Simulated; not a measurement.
# Ba2WO6Fe, PBE: a self-consistent calculation at fixed positions

Program: an electronic-structure code (development build), plane waves with its own PAW datasets. The cell matches entry 1533031 of the Crystallography Open Database, at 0.990 times its volume per atom.

## Input

Lengths are in Å, energies in eV and positions fractional. Keys for the starting density, mixing and convergence are left out.

```yaml
crystal:
  lattice:
    - [0.0, 4.054086, 4.054086]
    - [4.054086, 0.0, 4.054086]
    - [4.054086, 4.054086, 0.0]
  atoms:
    - { symbol: Ba, position: [0.25, 0.25, 0.25] }
    - { symbol: Ba, position: [0.75, 0.75, 0.75] }
    - { symbol: W, position: [0.0, 0.0, 0.0] }
    - { symbol: O, position: [0.7682, 0.2318, 0.2318] }
    - { symbol: O, position: [0.2318, 0.7682, 0.2318] }
    - { symbol: O, position: [0.2318, 0.7682, 0.7682] }
    - { symbol: O, position: [0.7682, 0.2318, 0.7682] }
    - { symbol: O, position: [0.2318, 0.2318, 0.7682] }
    - { symbol: O, position: [0.7682, 0.7682, 0.2318] }
    - { symbol: Fe, position: [0.5, 0.5, 0.5] }
kpoints:
  mp_grid: { grid: [4, 4, 4], shift: [0.0, 0.0, 0.0] }
magnetization:
  spin_polarized: false
scf:
  occupations: { method: fermi_dirac }
  lower_state_search: "off"
hamiltonian:
  pseudopotentials: { kind: paw }
  xc: pbe
basis:
  ecutwfc: 420
```

## Result

- Free energy: -30176.1204 eV per cell, -3017.6120 eV per atom (its zero depends on the PAW datasets)
- Energy extrapolated to zero smearing: -30176.0853 eV per cell
- Valence electrons: 86
- k-points at the start of the run: 8
- Spin: not polarised

Electrons near each atom are the smooth valence density's integral over a sphere (radii in Å: Ba 1.40, W 1.40, O 0.95, Fe 1.40). The spheres may overlap, only waves up to 11 Å⁻¹ are summed, and the values aren't ionic charges.

| Atom | Electrons |
|---|---|
| Ba 1 | 7.41 |
| Ba 2 | 7.41 |
| W 3 | 14.02 |
| O 4 | 5.75 |
| O 5 | 5.75 |
| O 6 | 5.75 |
| O 7 | 5.75 |
| O 8 | 5.75 |
| O 9 | 5.75 |
| Fe 10 | 15.39 |

Long-wave Fourier components of the smooth valence density, as its integral over the cell times exp(-iG·r), in electrons:

| h k l | d, Å | Re | Im |
|---|---|---|---|
| 0 0 1 | 4.681 | 0.28 | 0.00 |
| 0 1 0 | 4.681 | 0.28 | 0.00 |
| 1 0 0 | 4.681 | 0.28 | 0.00 |
| 1 1 1 | 4.681 | 0.28 | 0.00 |
| 0 1 1 | 4.054 | 22.3 | 0.00 |
| 1 0 1 | 4.054 | 22.3 | 0.00 |
| 1 1 0 | 4.054 | 22.3 | 0.00 |
| 0 1 -1 | 2.867 | 15.8 | 0.00 |
| 1 0 -1 | 2.867 | 15.8 | 0.00 |
| 1 1 2 | 2.867 | 15.8 | 0.00 |
| 1 -1 0 | 2.867 | 15.8 | 0.00 |
| 1 2 1 | 2.867 | 15.8 | 0.00 |
| 2 1 1 | 2.867 | 15.8 | 0.00 |
| 0 1 2 | 2.445 | -5.32 | 0.00 |

This state isn't known to be the ground state.
